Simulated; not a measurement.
# NaCrSe2, r2SCAN: a self-consistent calculation at fixed positions

Program: an electronic-structure code (development build), plane waves with its own PAW datasets. The cell matches entry 9012110 of the Crystallography Open Database, at 1.042 times its volume per atom.

## Input

Lengths are in Å, energies in eV and positions fractional. Keys for the starting density, mixing and convergence are left out.

```yaml
crystal:
  lattice:
    - [1.892068, 3.277152, 0.0]
    - [-1.892068, 3.277152, 0.0]
    - [0.0, -2.184768, 6.839358]
  atoms:
    - { symbol: Na, position: [0.5, 0.5, 0.5] }
    - { symbol: Cr, position: [0.0, 0.0, 0.0] }
    - { symbol: Se, position: [0.2655, 0.2655, 0.7965] }
    - { symbol: Se, position: [0.7345, 0.7345, 0.2035] }
kpoints:
  mp_grid: { grid: [6, 6, 3], shift: [0.5, 0.5, 0.0] }
magnetization:
  spin_polarized: false
scf:
  occupations: { method: gaussian, width: 0.0831 }
  lower_state_search: "off"
hamiltonian:
  pseudopotentials: { kind: paw }
  xc: r2scan
basis:
  ecutwfc: 500
```

## Result

- Free energy: -15829.4418 eV per cell, -3957.3605 eV per atom (its zero depends on the PAW datasets)
- Energy extrapolated to zero smearing: -15829.4226 eV per cell
- Valence electrons: 55
- k-points at the start of the run: 33
- Spin: not polarised

Electrons near each atom are the smooth valence density's integral over a sphere (radii in Å: Na 1.40, Cr 1.40, Se 1.40). The spheres may overlap, only waves up to 11 Å⁻¹ are summed, and the values aren't ionic charges.

| Atom | Electrons |
|---|---|
| Na 1 | 8.28 |
| Cr 2 | 13.15 |
| Se 3 | 15.13 |
| Se 4 | 15.13 |

Long-wave Fourier components of the smooth valence density, as its integral over the cell times exp(-iG·r), in electrons:

| h k l | d, Å | Re | Im |
|---|---|---|---|
| 0 0 1 | 6.839 | 13.0 | 0.00 |
| 0 0 2 | 3.420 | -2.73 | 0.00 |
| 0 1 0 | 3.236 | 0.72 | 0.00 |
| 1 0 0 | 3.236 | 0.72 | 0.00 |
| 1 1 -1 | 3.236 | 0.73 | 0.00 |
| 0 1 -1 | 3.122 | -5.68 | 0.00 |
| 1 0 -1 | 3.122 | -5.68 | 0.00 |
| 1 1 0 | 3.122 | -5.68 | 0.00 |
| 0 1 1 | 2.762 | 34.2 | 0.00 |
| 1 0 1 | 2.762 | 34.2 | 0.00 |
| 1 1 -2 | 2.762 | 34.2 | 0.00 |
| 0 1 -2 | 2.561 | -6.97 | 0.00 |
| 1 0 -2 | 2.561 | -6.97 | 0.00 |
| 1 1 1 | 2.561 | -6.97 | 0.00 |

This state isn't known to be the ground state.
